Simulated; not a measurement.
# Pd3Tl3Nd3, a composed functional: a self-consistent calculation at fixed positions

Program: an electronic-structure code (development build), plane waves with its own PAW datasets. The cell is disordered. It was generated, and needn't be a real material.

## Input

Lengths are in Å, energies in eV and positions fractional. Keys for the starting density, mixing and convergence are left out.

```yaml
crystal:
  lattice:
    - [5.38903, -1.109063, 1.742815]
    - [-0.083388, 6.113255, -0.311414]
    - [-4.548294, 1.190701, 5.438693]
  atoms:
    - { symbol: Pd, position: [0.392075, 0.58185, 0.131291] }
    - { symbol: Tl, position: [0.443614, 0.593863, 0.519079] }
    - { symbol: Tl, position: [0.98813, 0.729028, 0.453544] }
    - { symbol: Tl, position: [0.984121, 0.783977, 0.06714] }
    - { symbol: Nd, position: [0.047908, 0.233981, 0.827851] }
    - { symbol: Nd, position: [0.445076, 0.110734, 0.33265] }
    - { symbol: Nd, position: [0.467569, 0.93055, 0.808408] }
    - { symbol: Pd, position: [0.000268, 0.293727, 0.388082] }
    - { symbol: Pd, position: [0.63632, 0.420392, 0.903449] }
kpoints:
  mp_grid: { grid: [4, 3, 3], shift: [0.5, 0.0, 0.0] }
magnetization:
  spin_polarized: false
scf:
  occupations: { method: gaussian, width: 0.0447 }
  lower_state_search: "off"
hamiltonian:
  pseudopotentials: { kind: paw }
  xc:
    exchange: { pbe: { weight: 1.0, kappa: 1.251, mu: 0.2516 } }
    correlation: pbesol
basis:
  ecutwfc: 420
```

## Result

- Free energy: -77771.1714 eV per cell, -8641.2413 eV per atom (its zero depends on the PAW datasets)
- Energy extrapolated to zero smearing: -77771.1373 eV per cell
- Valence electrons: 135
- k-points at the start of the run: 18
- Spin: not polarised

Electrons near each atom are the smooth valence density's integral over a sphere (radii in Å: Pd 1.40, Tl 1.40, Nd 1.40). The spheres may overlap, only waves up to 11 Å⁻¹ are summed, and the values aren't ionic charges.

| Atom | Electrons |
|---|---|
| Pd 1 | 17.29 |
| Tl 2 | 11.53 |
| Tl 3 | 11.45 |
| Tl 4 | 11.54 |
| Nd 5 | 11.57 |
| Nd 6 | 11.57 |
| Nd 7 | 11.64 |
| Pd 8 | 17.23 |
| Pd 9 | 17.28 |

Long-wave Fourier components of the smooth valence density, as its integral over the cell times exp(-iG·r), in electrons:

| h k l | d, Å | Re | Im |
|---|---|---|---|
| 0 0 1 | 6.597 | 4.29 | -8.72 |
| 0 1 0 | 5.963 | -20.7 | -1.36 |
| 1 0 0 | 5.215 | -5.95 | -8.59 |
| 1 0 -1 | 5.141 | -2.17 | 13.8 |
| 0 1 1 | 4.549 | -0.02 | 9.91 |
| 1 -1 -1 | 4.410 | 4.61 | -9.94 |
| 1 -1 0 | 4.338 | 2.32 | 5.27 |
| 0 1 -1 | 4.309 | -10.7 | -1.61 |
| 1 1 0 | 3.612 | 13.7 | -10.9 |
| 1 1 -1 | 3.525 | 1.68 | 2.47 |
| 1 0 1 | 3.499 | -22.0 | -1.45 |
| 1 0 -2 | 3.433 | 22.2 | -3.86 |
| 0 0 2 | 3.299 | 11.2 | 25.4 |
| 1 -1 -2 | 3.233 | 0.84 | 3.85 |

This state isn't known to be the ground state.
